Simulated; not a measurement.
# Tb2Cd2, PBE +U: a self-consistent calculation at fixed positions

Program: an electronic-structure code (development build), plane waves with its own PAW datasets. The cell is a known structure type with other elements put in, at an estimated volume. It was generated, and needn't be a real material.

## Input

Lengths are in Å, energies in eV and positions fractional. Keys for the starting density, mixing and convergence are left out.

```yaml
crystal:
  lattice:
    - [3.70331921, 0.0, 0.0]
    - [0.0, 3.70331921, 0.0]
    - [0.0, 0.0, 7.40663843]
  atoms:
    - { symbol: Tb, position: [0.5, 0.5, 0.25] }
    - { symbol: Tb, position: [0.5, 0.5, 0.75] }
    - { symbol: Cd, position: [0.0, 0.0, 0.0] }
    - { symbol: Cd, position: [0.0, 0.0, 0.5] }
kpoints:
  mp_grid: { grid: [5, 5, 3], shift: [0.0, 0.0, 0.0] }
magnetization:
  spin_polarized: true
scf:
  occupations: { method: fermi_dirac }
hamiltonian:
  pseudopotentials: { kind: paw }
  xc: pbe
  hubbard:
    projectors: all-electron-ortho-atomic
    sites: [{ species: Tb, l: f, u_eff: 2.93 }]
basis:
  ecutwfc: 420
```

## Result

- Free energy: -36397.1813 eV per cell, -9099.2953 eV per atom (its zero depends on the PAW datasets)
- Energy extrapolated to zero smearing: -36397.1282 eV per cell
- Valence electrons: 78
- k-points at the start of the run: 38 (the crystal's symmetry wasn't imposed)
- Spin: collinear
- Total spin moment of the cell: about 13.4 μB

Electrons near each atom are the smooth valence density's integral over a sphere (radii in Å: Tb 1.40, Cd 1.40). The spheres may overlap, only waves up to 11 Å⁻¹ are summed, and the values aren't ionic charges. The spin moments are the program's own, from other spheres that don't overlap.

| Atom | Electrons | Spin moment, μB |
|---|---|---|
| Tb 1 | 16.71 | 6.30 |
| Tb 2 | 16.71 | 6.30 |
| Cd 3 | 18.85 | 0.04 |
| Cd 4 | 18.85 | 0.04 |

Long-wave Fourier components of the smooth valence density, as its integral over the cell times exp(-iG·r), in electrons:

| h k l | d, Å | Re | Im |
|---|---|---|---|
| 0 0 2 | 3.703 | 4.02 | 0.00 |
| 0 1 0 | 3.703 | 4.03 | 0.00 |
| 1 0 0 | 3.703 | 4.03 | 0.00 |
| 0 1 2 | 2.619 | 44.6 | 0.00 |
| 0 1 -2 | 2.619 | 44.6 | 0.00 |
| 1 0 2 | 2.619 | 44.6 | 0.00 |
| 1 0 -2 | 2.619 | 44.6 | 0.00 |
| 1 1 0 | 2.619 | 44.6 | 0.00 |
| 1 -1 0 | 2.619 | 44.6 | 0.00 |
| 1 1 2 | 2.138 | 3.18 | 0.00 |
| 1 1 -2 | 2.138 | 3.18 | 0.00 |
| 1 -1 2 | 2.138 | 3.18 | 0.00 |
| 1 -1 -2 | 2.138 | 3.18 | 0.00 |
| 0 0 4 | 1.852 | 30.3 | 0.00 |

This state isn't known to be the ground state. An open f shell has many self-consistent states, and a run often ends in a higher one.
